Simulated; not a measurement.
# K11F12, PBE: a self-consistent calculation at fixed positions

Program: an electronic-structure code (development build), plane waves with its own PAW datasets. The cell is a crystal's, with a point defect. It was generated, and needn't be a real material.

## Input

Lengths are in Å, energies in eV and positions fractional. Keys for the starting density, mixing and convergence are left out.

```yaml
crystal:
  lattice:
    - [0.0, 5.37034774, 5.37034774]
    - [5.37034774, 0.0, 5.37034774]
    - [8.05552161, 8.05552161, 0.0]
  atoms:
    - { symbol: K, position: [0.0, 0.0, 0.333333333] }
    - { symbol: K, position: [0.0, 0.0, 0.666666667] }
    - { symbol: K, position: [0.0, 0.5, 0.0] }
    - { symbol: K, position: [0.0, 0.5, 0.333333333] }
    - { symbol: K, position: [0.0, 0.5, 0.666666667] }
    - { symbol: K, position: [0.5, 0.0, 0.0] }
    - { symbol: K, position: [0.5, 0.0, 0.333333333] }
    - { symbol: K, position: [0.5, 0.0, 0.666666667] }
    - { symbol: K, position: [0.5, 0.5, 0.0] }
    - { symbol: K, position: [0.5, 0.5, 0.333333333] }
    - { symbol: K, position: [0.5, 0.5, 0.666666667] }
    - { symbol: F, position: [0.25, 0.25, 0.166666667] }
    - { symbol: F, position: [0.25, 0.25, 0.5] }
    - { symbol: F, position: [0.253448892, 0.253448892, 0.831034072], spin: 0.1667 }
    - { symbol: F, position: [0.253448892, 0.746551108, 0.168965928], spin: 0.1667 }
    - { symbol: F, position: [0.25, 0.75, 0.5] }
    - { symbol: F, position: [0.253448892, 0.746551108, 0.831034072], spin: 0.1667 }
    - { symbol: F, position: [0.746551108, 0.253448892, 0.168965928], spin: 0.1667 }
    - { symbol: F, position: [0.75, 0.25, 0.5] }
    - { symbol: F, position: [0.746551108, 0.253448892, 0.831034072], spin: 0.1667 }
    - { symbol: F, position: [0.746551108, 0.746551108, 0.168965928], spin: 0.1667 }
    - { symbol: F, position: [0.75, 0.75, 0.5] }
    - { symbol: F, position: [0.75, 0.75, 0.833333333] }
kpoints:
  mp_grid: { grid: [3, 3, 2], shift: [0.5, 0.5, 0.0] }
magnetization:
  spin_polarized: true
scf:
  occupations: { method: fermi_dirac, width: 0.0787 }
hamiltonian:
  pseudopotentials: { kind: paw }
  xc: pbe
basis:
  ecutwfc: 420
```

## Result

- Free energy: -26642.0535 eV per cell, -1158.3502 eV per atom (its zero depends on the PAW datasets)
- Energy extrapolated to zero smearing: -26641.8990 eV per cell
- Valence electrons: 183
- k-points at the start of the run: 8
- Spin: collinear
- Total spin moment of the cell: about 0.7 μB

Electrons near each atom are the smooth valence density's integral over a sphere (radii in Å: K 1.40, F 0.96). The spheres may overlap, only waves up to 11 Å⁻¹ are summed, and the values aren't ionic charges. The spin moments are the program's own, from other spheres that don't overlap.

| Atom | Electrons | Spin moment, μB |
|---|---|---|
| K 1 | 7.86 | 0.00 |
| K 2 | 7.86 | 0.00 |
| K 3 | 7.86 | 0.00 |
| K 4 | 7.87 | 0.00 |
| K 5 | 7.87 | 0.00 |
| K 6 | 7.86 | 0.00 |
| K 7 | 7.87 | 0.00 |
| K 8 | 7.87 | 0.00 |
| K 9 | 7.86 | 0.00 |
| K 10 | 7.88 | 0.00 |
| K 11 | 7.88 | 0.00 |
| F 12 | 6.68 | 0.00 |
| F 13 | 6.68 | 0.01 |
| F 14 | 6.63 | 0.10 |
| F 15 | 6.63 | 0.10 |
| F 16 | 6.68 | 0.01 |
| F 17 | 6.63 | 0.10 |
| F 18 | 6.63 | 0.10 |
| F 19 | 6.68 | 0.01 |
| F 20 | 6.63 | 0.10 |
| F 21 | 6.63 | 0.10 |
| F 22 | 6.68 | 0.01 |
| F 23 | 6.68 | 0.00 |

Long-wave Fourier components of the smooth valence density, as its integral over the cell times exp(-iG·r), in electrons:

| h k l | d, Å | Re | Im |
|---|---|---|---|
| 0 0 1 | 9.302 | -8.70 | 0.00 |
| 1 1 1 | 6.577 | -8.27 | 0.00 |
| 0 1 1 | 6.201 | -7.81 | 0.00 |
| 1 0 1 | 6.201 | -7.81 | 0.00 |
| 0 1 0 | 6.201 | -8.33 | 0.00 |
| 1 0 0 | 6.201 | -8.33 | 0.00 |
| 1 1 0 | 5.370 | -7.13 | 0.00 |
| 1 1 2 | 5.370 | -7.91 | 0.00 |
| 0 0 2 | 4.651 | -7.57 | 0.00 |
| 0 1 2 | 4.512 | -6.40 | 0.00 |
| 0 1 -1 | 4.512 | -7.06 | 0.00 |
| 1 0 2 | 4.512 | -6.40 | 0.00 |
| 1 0 -1 | 4.512 | -7.06 | 0.00 |
| 1 1 3 | 3.797 | -5.95 | 0.00 |

This state isn't known to be the ground state.
